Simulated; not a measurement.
# F6TiPb2K, LC-ωPBE: a self-consistent calculation at fixed positions

Program: an electronic-structure code (development build), plane waves with its own PAW datasets. The cell is a known structure type with other elements put in, at an estimated volume. It was generated, and needn't be a real material.

## Input

Lengths are in Å, energies in eV and positions fractional. Keys for the starting density, mixing and convergence are left out.

```yaml
crystal:
  lattice:
    - [0.0, 4.325965, 4.325965]
    - [4.325965, 0.0, 4.325965]
    - [4.325965, 4.325965, 0.0]
  atoms:
    - { symbol: F, position: [0.7807, 0.2193, 0.2193] }
    - { symbol: F, position: [0.2193, 0.7807, 0.2193] }
    - { symbol: F, position: [0.2193, 0.7807, 0.7807] }
    - { symbol: F, position: [0.7807, 0.2193, 0.7807] }
    - { symbol: F, position: [0.2193, 0.2193, 0.7807] }
    - { symbol: F, position: [0.7807, 0.7807, 0.2193] }
    - { symbol: Ti, position: [0.0, 0.0, 0.0] }
    - { symbol: Pb, position: [0.25, 0.25, 0.25] }
    - { symbol: Pb, position: [0.75, 0.75, 0.75] }
    - { symbol: K, position: [0.5, 0.5, 0.5] }
kpoints:
  mp_grid: { grid: [2, 2, 2], shift: [0, 0, 0] }
magnetization:
  spin_polarized: false
scf:
  occupations: { method: fermi_dirac }
hamiltonian:
  pseudopotentials: { kind: paw }
  xc: lc_wpbe
total_charge: -1
basis:
  ecutwfc: 420
```

## Result

The hybrid ran on the mesh above. Its free energy and density were then corrected to a 4×4×4 mesh, by adding the change that a PBE run showed between the two meshes.

- Free energy: -32680.9106 eV per cell, -3268.0911 eV per atom (its zero depends on the PAW datasets)
- Valence electrons: 92
- k-points at the start of the run: 3
- Spin: not polarised

Electrons near each atom are the smooth valence density's integral over a sphere (radii in Å: F 0.96, Ti 1.40, Pb 1.40, K 1.40). The spheres may overlap, only waves up to 11 Å⁻¹ are summed, and the values aren't ionic charges.

| Atom | Electrons |
|---|---|
| F 1 | 6.76 |
| F 2 | 6.76 |
| F 3 | 6.76 |
| F 4 | 6.76 |
| F 5 | 6.76 |
| F 6 | 6.76 |
| Ti 7 | 12.20 |
| Pb 8 | 11.89 |
| Pb 9 | 11.89 |
| K 10 | 8.02 |

Long-wave Fourier components of the smooth valence density, as its integral over the cell times exp(-iG·r), in electrons:

| h k l | d, Å | Re | Im |
|---|---|---|---|
| 0 0 1 | 4.995 | 9.83 | 0.00 |
| 0 1 0 | 4.995 | 9.83 | 0.00 |
| 1 0 0 | 4.995 | 9.83 | 0.00 |
| 1 1 1 | 4.995 | 9.83 | 0.00 |
| 0 1 1 | 4.326 | 8.87 | 0.00 |
| 1 0 1 | 4.326 | 8.87 | 0.00 |
| 1 1 0 | 4.326 | 8.87 | 0.00 |
| 0 1 -1 | 3.059 | 18.0 | 0.00 |
| 1 0 -1 | 3.059 | 18.0 | 0.00 |
| 1 1 2 | 3.059 | 18.0 | 0.00 |
| 1 -1 0 | 3.059 | 18.0 | 0.00 |
| 1 2 1 | 3.059 | 18.0 | 0.00 |
| 2 1 1 | 3.059 | 18.0 | 0.00 |
| 0 1 2 | 2.609 | 0.26 | 0.00 |

This state isn't known to be the ground state.
